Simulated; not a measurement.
# Ba2O4Nb2Sb2, a composed functional: a self-consistent calculation at fixed positions

Program: an electronic-structure code (development build), plane waves with its own PAW datasets. The cell is a known structure type with other elements put in, at an estimated volume. It was generated, and needn't be a real material.

## Input

Lengths are in Å, energies in eV and positions fractional. Keys for the starting density, mixing and convergence are left out.

```yaml
crystal:
  lattice:
    - [5.632825, 0.0, 0.0]
    - [2.816413, -6.16009, 0.0]
    - [0.0, 0.0, -5.310207]
  atoms:
    - { symbol: Ba, position: [0.8711, 0.2578, 0.75] }
    - { symbol: Ba, position: [0.1289, 0.7422, 0.25] }
    - { symbol: O, position: [0.2839, 0.0, 0.0] }
    - { symbol: O, position: [0.7161, 0.0, 0.5] }
    - { symbol: O, position: [0.7161, 0.0, 0.0] }
    - { symbol: O, position: [0.2839, 0.0, 0.5] }
    - { symbol: Nb, position: [0.2468, 0.5064, 0.75] }
    - { symbol: Nb, position: [0.7532, 0.4936, 0.25] }
    - { symbol: Sb, position: [0.5694, 0.8612, 0.75] }
    - { symbol: Sb, position: [0.4306, 0.1388, 0.25] }
kpoints:
  mp_grid: { grid: [2, 2, 2], shift: [0, 0, 0] }
magnetization:
  spin_polarized: false
scf:
  occupations: { method: cold, width: 0.0157 }
hamiltonian:
  pseudopotentials: { kind: paw }
  xc: { preset: r2scan0, exx: 0.309 }
basis:
  ecutwfc: 500
```

## Result

The hybrid ran on the mesh above. Its free energy and density were then corrected to a 4×3×4 mesh, by adding the change that an r2SCAN run showed between the two meshes.

- Free energy: -36315.1530 eV per cell, -3631.5153 eV per atom (its zero depends on the PAW datasets)
- Valence electrons: 100
- k-points at the start of the run: 6
- Spin: not polarised

Electrons near each atom are the smooth valence density's integral over a sphere (radii in Å: Ba 1.40, O 0.95, Nb 1.40, Sb 1.40). The spheres may overlap, only waves up to 11 Å⁻¹ are summed, and the values aren't ionic charges.

| Atom | Electrons |
|---|---|
| Ba 1 | 7.51 |
| Ba 2 | 7.51 |
| O 3 | 5.87 |
| O 4 | 5.87 |
| O 5 | 5.87 |
| O 6 | 5.87 |
| Nb 7 | 11.14 |
| Nb 8 | 11.14 |
| Sb 9 | 13.57 |
| Sb 10 | 13.57 |

Long-wave Fourier components of the smooth valence density, as its integral over the cell times exp(-iG·r), in electrons:

| h k l | d, Å | Re | Im |
|---|---|---|---|
| 0 1 0 | 6.160 | 16.4 | 0.00 |
| 1 0 0 | 5.123 | -16.8 | 0.00 |
| 1 1 0 | 5.123 | -16.8 | 0.00 |
| 0 1 1 | 4.022 | -6.80 | 0.00 |
| 0 1 -1 | 4.022 | 6.80 | 0.00 |
| 1 0 1 | 3.687 | 0.81 | 0.00 |
| 1 0 -1 | 3.687 | -0.81 | 0.00 |
| 1 1 1 | 3.687 | -0.81 | 0.00 |
| 1 1 -1 | 3.687 | 0.81 | 0.00 |
| 1 2 0 | 3.318 | -15.5 | 0.00 |
| 1 -1 0 | 3.318 | -15.5 | 0.00 |
| 0 2 0 | 3.080 | 22.1 | 0.00 |
| 2 1 0 | 2.816 | 19.3 | 0.00 |
| 1 2 1 | 2.814 | 32.4 | 0.00 |

This state isn't known to be the ground state.
